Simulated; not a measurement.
# Er2Ni2Sb2, PBE: a self-consistent calculation at fixed positions

Program: an electronic-structure code (development build), plane waves with its own PAW datasets. The cell is strained, with displaced atoms. It was generated, and needn't be a real material.

## Input

Lengths are in Å, energies in eV and positions fractional. Keys for the starting density, mixing and convergence are left out.

```yaml
crystal:
  lattice:
    - [-2.957786, -0.08639, 2.943349]
    - [3.26363, -0.077372, 3.249193]
    - [0.009018, 6.377676, -0.163761]
  atoms:
    - { symbol: Er, position: [0.962966, 0.001117, 0.528917] }
    - { symbol: Er, position: [0.459314, 0.459981, 0.012544] }
    - { symbol: Ni, position: [0.999191, 0.491517, 0.228115] }
    - { symbol: Ni, position: [0.505139, 0.993678, 0.744829] }
    - { symbol: Sb, position: [0.979877, 0.972953, 0.999613] }
    - { symbol: Sb, position: [0.471673, 0.49348, 0.473702] }
kpoints:
  mp_grid: { grid: [4, 4, 3], shift: [0.5, 0.0, 0.0] }
magnetization:
  spin_polarized: false
scf:
  occupations: { method: fermi_dirac }
  lower_state_search: "off"
hamiltonian:
  pseudopotentials: { kind: paw }
  xc: pbe
basis:
  ecutwfc: 420
```

## Result

- Free energy: -48823.6584 eV per cell, -8137.2764 eV per atom (its zero depends on the PAW datasets)
- Energy extrapolated to zero smearing: -48823.0644 eV per cell
- Valence electrons: 110
- k-points at the start of the run: 24
- Spin: not polarised

Electrons near each atom are the smooth valence density's integral over a sphere (radii in Å: Er 1.40, Ni 1.38, Sb 1.40). The spheres may overlap, only waves up to 11 Å⁻¹ are summed, and the values aren't ionic charges.

| Atom | Electrons |
|---|---|
| Er 1 | 20.22 |
| Er 2 | 20.27 |
| Ni 3 | 17.93 |
| Ni 4 | 17.87 |
| Sb 5 | 13.32 |
| Sb 6 | 13.29 |

Long-wave Fourier components of the smooth valence density, as its integral over the cell times exp(-iG·r), in electrons:

| h k l | d, Å | Re | Im |
|---|---|---|---|
| 0 0 1 | 6.371 | 2.21 | 0.03 |
| 0 1 0 | 4.603 | 0.41 | -3.33 |
| 1 0 0 | 4.170 | 0.17 | -0.38 |
| 0 1 -1 | 3.793 | -12.3 | -37.9 |
| 0 1 1 | 3.672 | -15.7 | 33.6 |
| 1 0 -1 | 3.555 | -6.74 | 18.9 |
| 1 0 1 | 3.427 | -10.1 | -27.8 |
| 0 0 2 | 3.186 | 19.7 | -9.42 |
| 1 -1 0 | 3.099 | 19.7 | 6.10 |
| 1 1 0 | 3.082 | 17.3 | 14.2 |
| 1 1 -1 | 2.833 | -2.24 | 4.22 |
| 1 -1 -1 | 2.795 | 0.08 | -4.51 |
| 1 -1 1 | 2.780 | -1.31 | -4.68 |
| 1 1 1 | 2.719 | -3.01 | 4.15 |

This state isn't known to be the ground state.
